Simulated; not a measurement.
# Ni2S2Tl, PBE: a self-consistent calculation at fixed positions

Program: an electronic-structure code (development build), plane waves with its own PAW datasets. The cell matches entry 1538745 of the Crystallography Open Database, at 1.009 times its volume per atom.

## Input

Lengths are in Å, energies in eV and positions fractional. Keys for the starting density, mixing and convergence are left out.

```yaml
crystal:
  lattice:
    - [0.0, 3.803495, 0.0]
    - [3.803495, 0.0, 0.0]
    - [1.901747, 1.901747, -6.404355]
  atoms:
    - { symbol: Ni, position: [0.75, 0.25, 0.5] }
    - { symbol: Ni, position: [0.25, 0.75, 0.5] }
    - { symbol: S, position: [0.36, 0.36, 0.28] }
    - { symbol: S, position: [0.64, 0.64, 0.72] }
    - { symbol: Tl, position: [0.0, 0.0, 0.0] }
kpoints:
  mp_grid: { grid: [5, 5, 3], shift: [0.0, 0.0, 0.0] }
magnetization:
  spin_polarized: false
scf:
  occupations: { method: fermi_dirac }
  lower_state_search: "off"
hamiltonian:
  pseudopotentials: { kind: paw }
  xc: pbe
basis:
  ecutwfc: 420
```

## Result

- Free energy: -24929.0736 eV per cell, -4985.8147 eV per atom (its zero depends on the PAW datasets)
- Energy extrapolated to zero smearing: -24928.9689 eV per cell
- Valence electrons: 61
- k-points at the start of the run: 24
- Spin: not polarised

Electrons near each atom are the smooth valence density's integral over a sphere (radii in Å: Ni 1.38, S 1.32, Tl 1.40). The spheres may overlap, only waves up to 11 Å⁻¹ are summed, and the values aren't ionic charges.

| Atom | Electrons |
|---|---|
| Ni 1 | 17.66 |
| Ni 2 | 17.66 |
| S 3 | 5.33 |
| S 4 | 5.33 |
| Tl 5 | 11.20 |

Long-wave Fourier components of the smooth valence density, as its integral over the cell times exp(-iG·r), in electrons:

| h k l | d, Å | Re | Im |
|---|---|---|---|
| 0 0 1 | 6.404 | -24.4 | 0.00 |
| 0 1 1 | 3.646 | 3.89 | 0.00 |
| 1 0 1 | 3.646 | 3.89 | 0.00 |
| 0 1 0 | 3.646 | 3.89 | 0.00 |
| 1 0 0 | 3.646 | 3.89 | 0.00 |
| 0 0 2 | 3.202 | 30.0 | 0.00 |
| 0 1 2 | 2.840 | 10.6 | 0.00 |
| 1 0 2 | 2.840 | 10.6 | 0.00 |
| 0 1 -1 | 2.840 | 10.6 | 0.00 |
| 1 0 -1 | 2.840 | 10.6 | 0.00 |
| 1 1 1 | 2.689 | -15.4 | 0.00 |
| 1 -1 0 | 2.689 | -15.4 | 0.00 |
| 1 1 0 | 2.480 | 29.3 | 0.00 |
| 1 1 2 | 2.480 | 29.3 | 0.00 |

This state isn't known to be the ground state.
